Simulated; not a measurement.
# Li2FeSiS4, r2SCAN +U: a self-consistent calculation at fixed positions

Program: an electronic-structure code (development build), plane waves with its own PAW datasets. The cell is a known structure type with other elements put in, at an estimated volume. It was generated, and needn't be a real material.

## Input

Lengths are in Å, energies in eV and positions fractional. Keys for the starting density, mixing and convergence are left out.

```yaml
crystal:
  lattice:
    - [-3.10426002, 3.10426002, 3.71509095]
    - [3.10426002, -3.10426002, 3.71509095]
    - [3.10426002, 3.10426002, -3.71509095]
  atoms:
    - { symbol: Li, position: [0.75, 0.25, 0.5] }
    - { symbol: Li, position: [0.25, 0.75, 0.5] }
    - { symbol: Fe, position: [0.5, 0.5, 0.0] }
    - { symbol: Si, position: [0.0, 0.0, 0.0] }
    - { symbol: S, position: [0.34781, 0.34781, 0.38182] }
    - { symbol: S, position: [0.65219, 0.03401, 0.0] }
    - { symbol: S, position: [0.96599, 0.96599, 0.61818] }
    - { symbol: S, position: [0.03401, 0.65219, 0.0] }
kpoints:
  mp_grid: { grid: [4, 4, 4], shift: [0.0, 0.0, 0.0] }
magnetization:
  spin_polarized: true
scf:
  occupations: { method: fermi_dirac }
hamiltonian:
  pseudopotentials: { kind: paw }
  xc: r2scan
  hubbard:
    projectors: all-electron-ortho-atomic
    sites: [{ species: Fe, l: d, u_eff: 4.87 }]
basis:
  ecutwfc: 500
```

## Result

- Free energy: -9163.8682 eV per cell, -1145.4835 eV per atom (its zero depends on the PAW datasets)
- Energy extrapolated to zero smearing: -9163.8678 eV per cell
- Valence electrons: 50
- k-points at the start of the run: 36 (the crystal's symmetry wasn't imposed)
- Spin: collinear
- Total spin moment of the cell: about 4.0 μB

Electrons near each atom are the smooth valence density's integral over a sphere (radii in Å: Li 1.40, Fe 1.40, Si 1.40, S 1.32). The spheres may overlap, only waves up to 11 Å⁻¹ are summed, and the values aren't ionic charges. The spin moments are the program's own, from other spheres that don't overlap.

| Atom | Electrons | Spin moment, μB |
|---|---|---|
| Li 1 | 3.06 | 0.00 |
| Li 2 | 3.06 | 0.00 |
| Fe 3 | 14.43 | 3.86 |
| Si 4 | 4.63 | 0.00 |
| S 5 | 5.56 | 0.01 |
| S 6 | 5.56 | 0.01 |
| S 7 | 5.56 | 0.01 |
| S 8 | 5.56 | 0.01 |

Eigenvalues of the Hubbard occupation matrices (spin up; spin down):

- Fe 3 3d: 1.00 1.00 1.00 1.00 1.00; 0.03 0.04 0.04 0.04 1.00

Long-wave Fourier components of the smooth valence density, as its integral over the cell times exp(-iG·r), in electrons:

| h k l | d, Å | Re | Im |
|---|---|---|---|
| 0 1 0 | 4.764 | -7.61 | 0.00 |
| 0 1 -1 | 4.764 | -7.61 | 0.00 |
| 1 0 0 | 4.764 | -7.61 | 0.00 |
| 1 0 -1 | 4.764 | -7.61 | 0.00 |
| 0 0 1 | 4.390 | 12.8 | 0.00 |
| 1 -1 0 | 4.390 | 12.8 | 0.00 |
| 1 1 -1 | 3.715 | 4.23 | 0.00 |
| 1 -1 1 | 3.104 | 7.88 | 0.00 |
| 1 -1 -1 | 3.104 | 7.88 | 0.00 |
| 2 0 -1 | 2.836 | 14.9 | -7.78 |
| 0 2 -1 | 2.836 | 14.9 | -7.78 |
| 1 1 0 | 2.836 | 14.9 | 7.78 |
| 1 1 -2 | 2.836 | 14.9 | 7.78 |
| 2 -1 0 | 2.601 | -10.9 | -4.34 |

This state isn't known to be the ground state.
